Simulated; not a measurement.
# Rh8Sn4V4, r2SCAN: a self-consistent calculation at fixed positions

Program: an electronic-structure code (development build), plane waves with its own PAW datasets. The cell matches entry 1522974 of the Crystallography Open Database, at 1.013 times its volume per atom.

## Input

Lengths are in Å, energies in eV and positions fractional. Keys for the starting density, mixing and convergence are left out.

```yaml
crystal:
  lattice:
    - [5.769037, 0.0, 0.0]
    - [0.0, 5.769037, 0.0]
    - [0.0, 0.0, 7.321506]
  atoms:
    - { symbol: Rh, position: [0.0, 0.5, 0.0] }
    - { symbol: Rh, position: [0.0, 0.5, 0.5] }
    - { symbol: Rh, position: [0.5, 0.0, 0.0] }
    - { symbol: Rh, position: [0.5, 0.0, 0.5] }
    - { symbol: Sn, position: [0.25, 0.25, 0.25] }
    - { symbol: Sn, position: [0.25, 0.75, 0.75] }
    - { symbol: Sn, position: [0.75, 0.75, 0.25] }
    - { symbol: Sn, position: [0.75, 0.25, 0.75] }
    - { symbol: V, position: [0.25, 0.25, 0.75] }
    - { symbol: V, position: [0.25, 0.75, 0.25] }
    - { symbol: V, position: [0.75, 0.75, 0.75] }
    - { symbol: V, position: [0.75, 0.25, 0.25] }
    - { symbol: Rh, position: [0.0, 0.0, 0.0] }
    - { symbol: Rh, position: [0.5, 0.5, 0.5] }
    - { symbol: Rh, position: [0.5, 0.5, 0.0] }
    - { symbol: Rh, position: [0.0, 0.0, 0.5] }
kpoints:
  mp_grid: { grid: [3, 3, 3], shift: [0.0, 0.0, 0.0] }
magnetization:
  spin_polarized: false
scf:
  occupations: { method: gaussian, width: 0.0203 }
  lower_state_search: "off"
hamiltonian:
  pseudopotentials: { kind: paw }
  xc: r2scan
basis:
  ecutwfc: 500
```

## Result

- Free energy: -87151.4895 eV per cell, -5446.9681 eV per atom (its zero depends on the PAW datasets)
- Energy extrapolated to zero smearing: -87151.4876 eV per cell
- Valence electrons: 244
- k-points at the start of the run: 6
- Spin: not polarised

Electrons near each atom are the smooth valence density's integral over a sphere (radii in Å: Rh 1.40, Sn 1.40, V 1.40). The spheres may overlap, only waves up to 11 Å⁻¹ are summed, and the values aren't ionic charges.

| Atom | Electrons |
|---|---|
| Rh 1 | 16.44 |
| Rh 2 | 16.44 |
| Rh 3 | 16.44 |
| Rh 4 | 16.44 |
| Sn 5 | 12.56 |
| Sn 6 | 12.56 |
| Sn 7 | 12.56 |
| Sn 8 | 12.56 |
| V 9 | 12.14 |
| V 10 | 12.14 |
| V 11 | 12.14 |
| V 12 | 12.14 |
| Rh 13 | 16.44 |
| Rh 14 | 16.44 |
| Rh 15 | 16.44 |
| Rh 16 | 16.44 |

Long-wave Fourier components of the smooth valence density, as its integral over the cell times exp(-iG·r), in electrons:

| h k l | d, Å | Re | Im |
|---|---|---|---|
| 0 0 2 | 3.661 | 23.2 | 0.00 |
| 1 1 1 | 3.563 | 0.00 | 0.12 |
| 1 1 -1 | 3.563 | 0.00 | -0.12 |
| 1 -1 1 | 3.563 | 0.00 | -0.12 |
| 1 -1 -1 | 3.563 | 0.00 | 0.12 |
| 0 2 0 | 2.885 | 19.6 | 0.00 |
| 2 0 0 | 2.885 | 19.6 | 0.00 |
| 0 2 2 | 2.266 | 114 | 0.00 |
| 0 2 -2 | 2.266 | 114 | 0.00 |
| 2 0 2 | 2.266 | 114 | 0.00 |
| 2 0 -2 | 2.266 | 114 | 0.00 |
| 1 1 3 | 2.094 | 0.00 | 1.69 |
| 1 1 -3 | 2.094 | 0.00 | -1.69 |

This state isn't known to be the ground state.
